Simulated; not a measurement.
# Cs4F8Na2Hg2, a composed functional: a self-consistent calculation at fixed positions

Program: an electronic-structure code (development build), plane waves with its own PAW datasets. The cell is a known structure type with other elements put in, at an estimated volume. It was generated, and needn't be a real material.

## Input

Lengths are in Å, energies in eV and positions fractional. Keys for the starting density, mixing and convergence are left out.

```yaml
crystal:
  lattice:
    - [8.581993, 0.0, 0.0]
    - [0.0, 6.385417, 0.0]
    - [-0.217003, 0.0, 6.276916]
  atoms:
    - { symbol: Cs, position: [0.504, 0.75, 0.2973] }
    - { symbol: Cs, position: [0.496, 0.25, 0.7027] }
    - { symbol: F, position: [0.1692, 0.75, 0.0401] }
    - { symbol: F, position: [0.8308, 0.25, 0.9599] }
    - { symbol: Cs, position: [0.1905, 0.25, 0.1673] }
    - { symbol: Cs, position: [0.8095, 0.75, 0.8327] }
    - { symbol: Na, position: [0.0186, 0.75, 0.3542] }
    - { symbol: Na, position: [0.9814, 0.25, 0.6458] }
    - { symbol: F, position: [0.1693, 0.53, 0.6414] }
    - { symbol: F, position: [0.8307, 0.03, 0.3586] }
    - { symbol: F, position: [0.8307, 0.47, 0.3586] }
    - { symbol: F, position: [0.1693, 0.97, 0.6414] }
    - { symbol: F, position: [0.4426, 0.75, 0.7969] }
    - { symbol: F, position: [0.5574, 0.25, 0.2031] }
    - { symbol: Hg, position: [0.2398, 0.75, 0.7843] }
    - { symbol: Hg, position: [0.7602, 0.25, 0.2157] }
kpoints:
  mp_grid: { grid: [2, 3, 3], shift: [0.5, 0.0, 0.0] }
magnetization:
  spin_polarized: false
scf:
  occupations: { method: gaussian, width: 0.0776 }
  lower_state_search: "off"
hamiltonian:
  pseudopotentials: { kind: paw }
  xc: { exchange: r2scan, correlation: pbe }
basis:
  ecutwfc: 500
```

## Result

- Free energy: -59837.9304 eV per cell, -3739.8706 eV per atom (its zero depends on the PAW datasets)
- Energy extrapolated to zero smearing: -59837.9276 eV per cell
- Valence electrons: 150
- k-points at the start of the run: 6
- Spin: not polarised

Electrons near each atom are the smooth valence density's integral over a sphere (radii in Å: Cs 1.40, F 0.96, Na 1.40, Hg 1.40). The spheres may overlap, only waves up to 11 Å⁻¹ are summed, and the values aren't ionic charges.

| Atom | Electrons |
|---|---|
| Cs 1 | 6.69 |
| Cs 2 | 6.69 |
| F 3 | 6.98 |
| F 4 | 6.98 |
| Cs 5 | 6.69 |
| Cs 6 | 6.69 |
| Na 7 | 8.26 |
| Na 8 | 8.26 |
| F 9 | 6.95 |
| F 10 | 6.95 |
| F 11 | 6.95 |
| F 12 | 6.95 |
| F 13 | 6.98 |
| F 14 | 6.98 |
| Hg 15 | 21.17 |
| Hg 16 | 21.17 |

Long-wave Fourier components of the smooth valence density, as its integral over the cell times exp(-iG·r), in electrons:

| h k l | d, Å | Re | Im |
|---|---|---|---|
| 1 0 0 | 8.577 | 16.8 | 0.00 |
| 0 0 1 | 6.277 | 0.34 | 0.00 |
| 1 0 -1 | 5.151 | -50.3 | 0.00 |
| 1 1 0 | 5.122 | 44.4 | 0.00 |
| 1 -1 0 | 5.122 | -44.4 | 0.00 |
| 1 0 1 | 4.984 | 32.2 | 0.00 |
| 0 1 1 | 4.476 | -30.8 | 0.00 |
| 0 1 -1 | 4.476 | 30.8 | 0.00 |
| 2 0 0 | 4.288 | -24.2 | 0.00 |
| 1 1 -1 | 4.009 | 1.60 | 0.00 |
| 1 -1 -1 | 4.009 | -1.60 | 0.00 |
| 1 1 1 | 3.929 | 19.4 | 0.00 |
| 1 -1 1 | 3.929 | -19.4 | 0.00 |
| 2 0 -1 | 3.599 | -16.7 | 0.00 |

This state isn't known to be the ground state.
